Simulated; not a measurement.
# N6La3V2, PBE: a self-consistent calculation at fixed positions

Program: an electronic-structure code (development build), plane waves with its own PAW datasets. The cell is strained, with displaced atoms. It was generated, and needn't be a real material.

## Input

Lengths are in Å, energies in eV and positions fractional. Keys for the starting density, mixing and convergence are left out.

```yaml
crystal:
  lattice:
    - [-0.001218, 4.03085, 0.007263]
    - [3.992717, -0.001218, -0.012665]
    - [2.028531, 1.996018, -10.332599]
  atoms:
    - { symbol: "N", position: [0.91622, 0.40955, 0.176705] }
    - { symbol: "N", position: [0.412654, 0.905083, 0.168409] }
    - { symbol: "N", position: [0.095073, 0.602589, 0.822171] }
    - { symbol: "N", position: [0.573085, 0.116584, 0.822812] }
    - { symbol: La, position: [0.996596, 0.991746, 0.991979] }
    - { symbol: V, position: [0.420357, 0.390898, 0.205564], spin: 2.0 }
    - { symbol: V, position: [0.603742, 0.597886, 0.784402], spin: 2.0 }
    - { symbol: "N", position: [0.305925, 0.303017, 0.383715] }
    - { symbol: "N", position: [0.702514, 0.701975, 0.61761] }
    - { symbol: La, position: [0.804363, 0.844804, 0.353907] }
    - { symbol: La, position: [0.173898, 0.141526, 0.63961] }
kpoints:
  mp_grid: { grid: [5, 5, 2], shift: [0.5, 0.5, 0.5] }
magnetization:
  spin_polarized: true
scf:
  occupations: { method: fermi_dirac, width: 0.0217 }
hamiltonian:
  pseudopotentials: { kind: paw }
  xc: pbe
basis:
  ecutwfc: 420
```

## Result

- Free energy: -26892.6257 eV per cell, -2444.7842 eV per atom (its zero depends on the PAW datasets)
- Energy extrapolated to zero smearing: -26892.6230 eV per cell
- Valence electrons: 89
- k-points at the start of the run: 25
- Spin: collinear, with every site's spin moment under 0.01 μB

Electrons near each atom are the smooth valence density's integral over a sphere (radii in Å: N 1.02, La 1.40, V 1.40). The spheres may overlap, only waves up to 11 Å⁻¹ are summed, and the values aren't ionic charges.

| Atom | Electrons |
|---|---|
| N 1 | 4.81 |
| N 2 | 4.79 |
| N 3 | 4.82 |
| N 4 | 4.84 |
| La 5 | 8.20 |
| V 6 | 13.05 |
| V 7 | 13.39 |
| N 8 | 4.79 |
| N 9 | 4.90 |
| La 10 | 8.20 |
| La 11 | 8.22 |

Long-wave Fourier components of the smooth valence density, as its integral over the cell times exp(-iG·r), in electrons:

| h k l | d, Å | Re | Im |
|---|---|---|---|
| 0 0 1 | 10.330 | 5.28 | 0.60 |
| 0 0 2 | 5.165 | -24.8 | -0.89 |
| 1 0 0 | 3.959 | -8.48 | 1.19 |
| 1 0 1 | 3.954 | -5.93 | 0.94 |
| 0 1 1 | 3.925 | -9.28 | -0.21 |
| 0 1 0 | 3.916 | -5.39 | -0.10 |
| 1 0 -1 | 3.484 | 7.25 | -1.37 |
| 1 0 2 | 3.473 | 11.0 | -0.74 |
| 0 1 2 | 3.464 | 11.2 | 0.51 |
| 0 1 -1 | 3.445 | 8.61 | -0.17 |
| 0 0 3 | 3.443 | -8.84 | -0.65 |
| 1 0 -2 | 2.890 | 18.8 | -2.06 |
| 0 1 3 | 2.880 | 20.0 | 3.44 |
| 1 0 3 | 2.880 | 18.3 | 2.87 |

This state isn't known to be the ground state.
